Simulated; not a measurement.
# N8Be4Si4, revPBE: a self-consistent calculation at fixed positions

Program: an electronic-structure code (development build), plane waves with its own PAW datasets. The cell is a known structure type with other elements put in, at an estimated volume, with no exact symmetry. It was generated, and needn't be a real material.

## Input

Lengths are in Å, energies in eV and positions fractional. Keys for the starting density, mixing and convergence are left out.

```yaml
crystal:
  lattice:
    - [4.9220067, 0.26539489, -0.13329196]
    - [0.30645479, 5.73971003, -0.14346471]
    - [-0.12517697, -0.11667918, 4.59534227]
  atoms:
    - { symbol: "N", position: [0.080914, 0.129232, 0.363326] }
    - { symbol: "N", position: [0.923423, 0.876604, 0.885061] }
    - { symbol: "N", position: [0.422018, 0.612244, 0.898638] }
    - { symbol: "N", position: [0.600001, 0.389054, 0.377353] }
    - { symbol: Be, position: [0.078734, 0.619589, 0.015553] }
    - { symbol: Be, position: [0.886433, 0.370913, 0.496672] }
    - { symbol: Be, position: [0.407462, 0.129759, 0.524905] }
    - { symbol: Be, position: [0.581807, 0.873193, 0.012781] }
    - { symbol: "N", position: [0.080271, 0.6382, 0.383468] }
    - { symbol: "N", position: [0.949678, 0.371607, 0.873216] }
    - { symbol: "N", position: [0.415348, 0.138037, 0.877284] }
    - { symbol: "N", position: [0.569052, 0.860306, 0.364437] }
    - { symbol: Si, position: [0.070478, 0.116659, 0.009796] }
    - { symbol: Si, position: [0.915442, 0.86475, 0.490232] }
    - { symbol: Si, position: [0.406672, 0.636505, 0.525761] }
    - { symbol: Si, position: [0.545391, 0.36423, 0.987745] }
kpoints:
  mp_grid: { grid: [4, 3, 4], shift: [0.0, 0.0, 0.0] }
magnetization:
  spin_polarized: false
scf:
  occupations: { method: fermi_dirac }
  lower_state_search: "off"
hamiltonian:
  pseudopotentials: { kind: paw }
  xc: revpbe
basis:
  ecutwfc: 420
```

## Result

- Free energy: -6019.6450 eV per cell, -376.2278 eV per atom (its zero depends on the PAW datasets)
- Energy extrapolated to zero smearing: -6019.6450 eV per cell
- Valence electrons: 64
- k-points at the start of the run: 26
- Spin: not polarised

Electrons near each atom are the smooth valence density's integral over a sphere (radii in Å: N 1.02, Be 1.31, Si 1.40). The spheres may overlap, only waves up to 11 Å⁻¹ are summed, and the values aren't ionic charges.

| Atom | Electrons |
|---|---|
| N 1 | 5.33 |
| N 2 | 5.31 |
| N 3 | 5.47 |
| N 4 | 5.35 |
| Be 5 | 3.69 |
| Be 6 | 4.02 |
| Be 7 | 3.38 |
| Be 8 | 3.46 |
| N 9 | 5.50 |
| N 10 | 5.24 |
| N 11 | 5.46 |
| N 12 | 5.29 |
| Si 13 | 6.27 |
| Si 14 | 5.84 |
| Si 15 | 5.74 |
| Si 16 | 6.27 |

Long-wave Fourier components of the smooth valence density, as the integral over the cell of the density times exp(-iG·r), in electrons:

| h k l | d, Å | Re | Im |
|---|---|---|---|
| 0 1 0 | 5.710 | -0.69 | 0.20 |
| 1 0 0 | 4.896 | 0.49 | -1.01 |
| 0 0 1 | 4.587 | 0.89 | -0.75 |
| 1 1 0 | 3.926 | 2.24 | -0.32 |
| 0 1 -1 | 3.659 | -0.98 | -2.21 |
| 1 -1 0 | 3.538 | 2.71 | 0.16 |
| 0 1 1 | 3.498 | 1.64 | -3.04 |
| 1 0 -1 | 3.435 | -0.94 | -0.99 |
| 1 0 1 | 3.266 | 0.44 | -0.92 |
| 1 1 -1 | 3.095 | 1.24 | 1.49 |
| 1 1 1 | 2.882 | -1.99 | -0.04 |
| 0 2 0 | 2.855 | -1.19 | -0.08 |
| 1 -1 -1 | 2.812 | 1.36 | 0.61 |
| 1 -1 1 | 2.791 | 1.47 | 0.84 |

This state isn't known to be the ground state.
